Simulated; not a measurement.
# Ni8Sm4, PBE: a self-consistent calculation at fixed positions

Program: an electronic-structure code (development build), plane waves with its own PAW datasets. The cell matches entry 1539318 of the Crystallography Open Database, at 1.020 times its volume per atom.

## Input

Lengths are in Å, energies in eV and positions fractional. Keys for the starting density, mixing and convergence are left out.

```yaml
crystal:
  lattice:
    - [3.63691319, 3.63691319, 7.27382638]
    - [-3.63691319, 3.63691319, 0.0]
    - [3.63691319, 3.63691319, 0.0]
  atoms:
    - { symbol: Ni, position: [0.125, 0.5, 0.625], spin: 2.0 }
    - { symbol: Ni, position: [0.625, 0.0, 0.625], spin: 2.0 }
    - { symbol: Ni, position: [0.375, 0.75, 0.625], spin: 2.0 }
    - { symbol: Ni, position: [0.875, 0.25, 0.625], spin: 2.0 }
    - { symbol: Ni, position: [0.125, 0.5, 0.125], spin: 2.0 }
    - { symbol: Ni, position: [0.625, 0.0, 0.125], spin: 2.0 }
    - { symbol: Ni, position: [0.375, 0.25, 0.625], spin: 2.0 }
    - { symbol: Ni, position: [0.875, 0.75, 0.625], spin: 2.0 }
    - { symbol: Sm, position: [0.0, 0.0, 0.0], spin: 5.0 }
    - { symbol: Sm, position: [0.5, 0.5, 0.0], spin: 5.0 }
    - { symbol: Sm, position: [0.25, 0.0, 0.25], spin: 5.0 }
    - { symbol: Sm, position: [0.75, 0.5, 0.25], spin: 5.0 }
kpoints:
  mp_grid: { grid: [3, 4, 4], shift: [0.5, 0.0, 0.5] }
magnetization:
  spin_polarized: true
scf:
  occupations: { method: methfessel_paxton, width: 0.1677 }
hamiltonian:
  pseudopotentials: { kind: paw }
  xc: pbe
basis:
  ecutwfc: 420
```

## Result

- Free energy: -79698.8780 eV per cell, -6641.5732 eV per atom (its zero depends on the PAW datasets)
- Energy extrapolated to zero smearing: -79698.8647 eV per cell
- Valence electrons: 208
- k-points at the start of the run: 24 (the crystal's symmetry wasn't imposed)
- Spin: collinear

Electrons near each atom are the smooth valence density's integral over a sphere (radii in Å: Ni 1.38, Sm 1.40). The spheres may overlap, only waves up to 11 Å⁻¹ are summed, and the values aren't ionic charges. The spin moments are the program's own, from other spheres that don't overlap.

| Atom | Electrons | Spin moment, μB |
|---|---|---|
| Ni 1 | 17.69 | -0.17 |
| Ni 2 | 17.69 | -0.17 |
| Ni 3 | 17.69 | -0.17 |
| Ni 4 | 17.69 | -0.17 |
| Ni 5 | 17.69 | -0.17 |
| Ni 6 | 17.69 | -0.17 |
| Ni 7 | 17.70 | -0.17 |
| Ni 8 | 17.70 | -0.17 |
| Sm 9 | 13.97 | 5.56 |
| Sm 10 | 13.97 | 5.56 |
| Sm 11 | 13.97 | 5.56 |
| Sm 12 | 13.97 | 5.56 |

Long-wave Fourier components of the smooth valence density, as its integral over the cell times exp(-iG·r), in electrons:

| h k l | d, Å | Re | Im |
|---|---|---|---|
| 2 0 1 | 4.199 | -21.1 | -21.1 |
| 0 0 1 | 4.199 | -21.1 | 21.1 |
| 1 1 0 | 4.199 | -21.1 | 21.1 |
| 1 -1 0 | 4.199 | -21.1 | 21.1 |
| 1 1 -1 | 2.572 | 29.4 | 0.00 |
| 2 0 2 | 2.572 | 29.5 | 0.00 |
| 3 1 1 | 2.572 | 29.5 | 0.00 |
| 3 -1 1 | 2.572 | 29.4 | 0.00 |
| 0 2 0 | 2.572 | 29.4 | 0.00 |
| 1 -1 -1 | 2.572 | 29.4 | 0.00 |
| 3 -1 2 | 2.193 | 43.7 | -43.7 |
| 0 2 1 | 2.193 | 43.7 | -43.7 |
| 0 2 -1 | 2.193 | 43.7 | 43.7 |
| 1 1 2 | 2.193 | 43.7 | 43.7 |

This state isn't known to be the ground state. An open f shell has many self-consistent states, and a run often ends in a higher one.
